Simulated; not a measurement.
# Sr2N2Zn2P2, PBE: a self-consistent calculation at fixed positions

Program: an electronic-structure code (development build), plane waves with its own PAW datasets. The cell is a known structure type with other elements put in, then strained and with its atoms displaced. It was generated, and needn't be a real material.

## Input

Lengths are in Å, energies in eV and positions fractional. Keys for the starting density, mixing and convergence are left out.

```yaml
crystal:
  lattice:
    - [4.00531, -0.019022, -0.111956]
    - [-0.019022, 3.929972, -0.078132]
    - [-0.250246, -0.174641, 8.311674]
  atoms:
    - { symbol: Sr, position: [0.206738, 0.216777, 0.372297] }
    - { symbol: Sr, position: [0.776319, 0.842974, 0.670582] }
    - { symbol: "N", position: [0.341741, 0.751933, 0.505132] }
    - { symbol: "N", position: [0.751799, 0.266016, 0.525944] }
    - { symbol: Zn, position: [0.24663, 0.76835, 0.986421] }
    - { symbol: Zn, position: [0.762939, 0.250707, 0.992058] }
    - { symbol: P, position: [0.75447, 0.767335, 0.170836] }
    - { symbol: P, position: [0.200755, 0.273813, 0.836759] }
kpoints:
  mp_grid: { grid: [5, 5, 2], shift: [0.5, 0.5, 0.5] }
magnetization:
  spin_polarized: false
scf:
  occupations: { method: fermi_dirac }
  lower_state_search: "off"
hamiltonian:
  pseudopotentials: { kind: paw }
  xc: pbe
basis:
  ecutwfc: 420
```

## Result

- Free energy: -16002.7639 eV per cell, -2000.3455 eV per atom (its zero depends on the PAW datasets)
- Energy extrapolated to zero smearing: -16002.6682 eV per cell
- Valence electrons: 64
- k-points at the start of the run: 25
- Spin: not polarised

Electrons near each atom are the smooth valence density's integral over a sphere (radii in Å: Sr 1.40, N 1.02, Zn 1.40, P 1.39). The spheres may overlap, only waves up to 11 Å⁻¹ are summed, and the values aren't ionic charges.

| Atom | Electrons |
|---|---|
| Sr 1 | 8.39 |
| Sr 2 | 8.59 |
| N 3 | 4.59 |
| N 4 | 4.62 |
| Zn 5 | 11.57 |
| Zn 6 | 11.58 |
| P 7 | 4.50 |
| P 8 | 4.77 |

Long-wave Fourier components of the smooth valence density, as its integral over the cell times exp(-iG·r), in electrons:

| h k l | d, Å | Re | Im |
|---|---|---|---|
| 0 0 1 | 8.296 | 6.99 | 3.76 |
| 0 0 2 | 4.148 | 20.6 | 2.17 |
| 1 0 0 | 4.000 | 2.49 | 0.95 |
| 0 1 0 | 3.927 | 5.27 | -0.90 |
| 1 0 -1 | 3.688 | 6.89 | 0.16 |
| 0 1 -1 | 3.608 | 2.65 | -0.03 |
| 1 0 1 | 3.523 | -2.86 | 0.79 |
| 0 1 1 | 3.494 | -4.62 | 2.67 |
| 1 0 -2 | 2.967 | -14.5 | -3.36 |
| 0 1 -2 | 2.913 | -9.83 | -0.72 |
| 1 -1 0 | 2.818 | -10.9 | 3.84 |
| 1 0 2 | 2.799 | 10.1 | -0.72 |
| 0 1 2 | 2.795 | 7.72 | -3.06 |
| 1 1 0 | 2.787 | 12.1 | -2.69 |

This state isn't known to be the ground state.
